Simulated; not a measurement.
# Mn3ZnN, r2SCAN0: a self-consistent calculation at fixed positions

Program: an electronic-structure code (development build), plane waves with its own PAW datasets. The cell is strained, with displaced atoms. It was generated, and needn't be a real material.

## Input

Lengths are in Å, energies in eV and positions fractional. Keys for the starting density, mixing and convergence are left out.

```yaml
crystal:
  lattice:
    - [3.905059, -0.029943, 0.003105]
    - [-0.029943, 3.926192, 0.005688]
    - [0.003105, 0.005688, 3.857647]
  atoms:
    - { symbol: Mn, position: [0.997061, 0.47682, 0.498426], spin: 4.5 }
    - { symbol: Mn, position: [0.503093, 0.004887, 0.509874], spin: -4.5 }
    - { symbol: Mn, position: [0.48851, 0.499894, 0.999435], spin: 4.5 }
    - { symbol: Zn, position: [0.003012, 0.005917, 0.989301] }
    - { symbol: "N", position: [0.501432, 0.515693, 0.496004] }
kpoints:
  mp_grid: { grid: [5, 5, 5], shift: [0, 0, 0] }
magnetization:
  spin_polarized: true
scf:
  occupations: { method: fermi_dirac }
hamiltonian:
  pseudopotentials: { kind: paw }
  xc: r2scan0
basis:
  ecutwfc: 500
```

## Result

- Free energy: -15417.4709 eV per cell, -3083.4942 eV per atom (its zero depends on the PAW datasets)
- Energy extrapolated to zero smearing: -15417.4631 eV per cell
- Valence electrons: 62
- k-points at the start of the run: 63
- Spin: collinear
- Total spin moment of the cell: about 3.6 μB

Electrons near each atom are the smooth valence density's integral over a sphere (radii in Å: Mn 1.40, Zn 1.40, N 1.02). The spheres may overlap, only waves up to 11 Å⁻¹ are summed, and the values aren't ionic charges. The spin moments are the program's own, from other spheres that don't overlap.

| Atom | Electrons | Spin moment, μB |
|---|---|---|
| Mn 1 | 14.84 | 3.48 |
| Mn 2 | 14.83 | -3.49 |
| Mn 3 | 14.89 | 3.42 |
| Zn 4 | 11.59 | -0.11 |
| N 5 | 5.32 | -0.04 |

Long-wave Fourier components of the smooth valence density, as its integral over the cell times exp(-iG·r), in electrons:

| h k l | d, Å | Re | Im |
|---|---|---|---|
| 0 1 0 | 3.926 | -6.04 | -2.07 |
| 1 0 0 | 3.905 | -6.15 | -0.55 |
| 0 0 1 | 3.858 | -6.14 | 1.21 |
| 1 -1 0 | 2.790 | 1.50 | 2.30 |
| 0 1 1 | 2.756 | 1.35 | 2.40 |
| 1 1 0 | 2.748 | 1.52 | -1.21 |
| 0 1 -1 | 2.748 | 1.28 | -0.20 |
| 1 0 1 | 2.747 | 1.40 | -1.38 |
| 1 0 -1 | 2.742 | 1.39 | -1.16 |
| 1 -1 -1 | 2.262 | 29.6 | -0.47 |
| 1 -1 1 | 2.260 | 29.6 | -0.47 |
| 1 1 1 | 2.241 | 29.3 | 1.44 |
| 1 1 -1 | 2.235 | 29.3 | 1.44 |
| 0 2 0 | 1.963 | 30.1 | 0.80 |

This state isn't known to be the ground state.
